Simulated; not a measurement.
# Na6Ta2O6N2, r2SCAN: a self-consistent calculation at fixed positions

Program: an electronic-structure code (development build), plane waves with its own PAW datasets. The cell is a known structure type with other elements put in, at an estimated volume. It was generated, and needn't be a real material.

## Input

Lengths are in Å, energies in eV and positions fractional. Keys for the starting density, mixing and convergence are left out.

```yaml
crystal:
  lattice:
    - [7.375295, 0.0, 0.0]
    - [0.0, 6.361056, 0.0]
    - [0.0, 0.0, 5.738976]
  atoms:
    - { symbol: Na, position: [0.244, 0.3277, 0.984] }
    - { symbol: Na, position: [0.256, 0.6723, 0.484] }
    - { symbol: Na, position: [0.756, 0.3277, 0.984] }
    - { symbol: Na, position: [0.744, 0.6723, 0.484] }
    - { symbol: Ta, position: [0.0, 0.8257, 0.0] }
    - { symbol: Ta, position: [0.5, 0.1743, 0.5] }
    - { symbol: O, position: [0.2056, 0.6902, 0.8975] }
    - { symbol: O, position: [0.2944, 0.3098, 0.3975] }
    - { symbol: O, position: [0.7944, 0.6902, 0.8975] }
    - { symbol: O, position: [0.7056, 0.3098, 0.3975] }
    - { symbol: Na, position: [0.5, 0.8386, 0.981] }
    - { symbol: Na, position: [0.0, 0.1614, 0.481] }
    - { symbol: "N", position: [0.5, 0.173, 0.8194] }
    - { symbol: "N", position: [0.0, 0.827, 0.3194] }
    - { symbol: O, position: [0.0, 0.101, 0.8975] }
    - { symbol: O, position: [0.5, 0.899, 0.3975] }
kpoints:
  mp_grid: { grid: [3, 3, 3], shift: [0.5, 0.5, 0.0] }
magnetization:
  spin_polarized: false
scf:
  occupations: { method: fermi_dirac }
  lower_state_search: "off"
hamiltonian:
  pseudopotentials: { kind: paw }
  xc: r2scan
basis:
  ecutwfc: 500
```

## Result

- Free energy: -33012.6451 eV per cell, -2063.2903 eV per atom (its zero depends on the PAW datasets)
- Energy extrapolated to zero smearing: -33012.4303 eV per cell
- Valence electrons: 126
- k-points at the start of the run: 8
- Spin: not polarised

Electrons near each atom are the smooth valence density's integral over a sphere (radii in Å: Na 1.40, Ta 1.40, O 0.95, N 1.02). The spheres may overlap, only waves up to 11 Å⁻¹ are summed, and the values aren't ionic charges.

| Atom | Electrons |
|---|---|
| Na 1 | 8.36 |
| Na 2 | 8.36 |
| Na 3 | 8.36 |
| Na 4 | 8.36 |
| Ta 5 | 12.62 |
| Ta 6 | 12.62 |
| O 7 | 5.75 |
| O 8 | 5.75 |
| O 9 | 5.75 |
| O 10 | 5.75 |
| Na 11 | 8.34 |
| Na 12 | 8.34 |
| N 13 | 4.87 |
| N 14 | 4.87 |
| O 15 | 5.75 |
| O 16 | 5.75 |

Long-wave Fourier components of the smooth valence density, as its integral over the cell times exp(-iG·r), in electrons:

| h k l | d, Å | Re | Im |
|---|---|---|---|
| 0 1 0 | 6.361 | 8.46 | 0.00 |
| 1 1 0 | 4.817 | 0.00 | 9.80 |
| 1 -1 0 | 4.817 | 0.00 | -9.80 |
| 1 0 1 | 4.529 | 14.1 | 0.49 |
| 1 0 -1 | 4.529 | 14.1 | -0.49 |
| 0 1 1 | 4.261 | -0.08 | 9.50 |
| 0 1 -1 | 4.261 | 0.08 | 9.50 |
| 1 1 1 | 3.690 | 2.50 | -0.69 |
| 1 1 -1 | 3.690 | 2.50 | 0.69 |
| 1 -1 1 | 3.690 | 2.50 | -0.69 |
| 1 -1 -1 | 3.690 | 2.50 | 0.69 |
| 2 0 0 | 3.688 | 2.33 | 0.00 |
| 2 1 0 | 3.190 | 43.6 | 0.00 |
| 2 -1 0 | 3.190 | 43.6 | 0.00 |

This state isn't known to be the ground state.
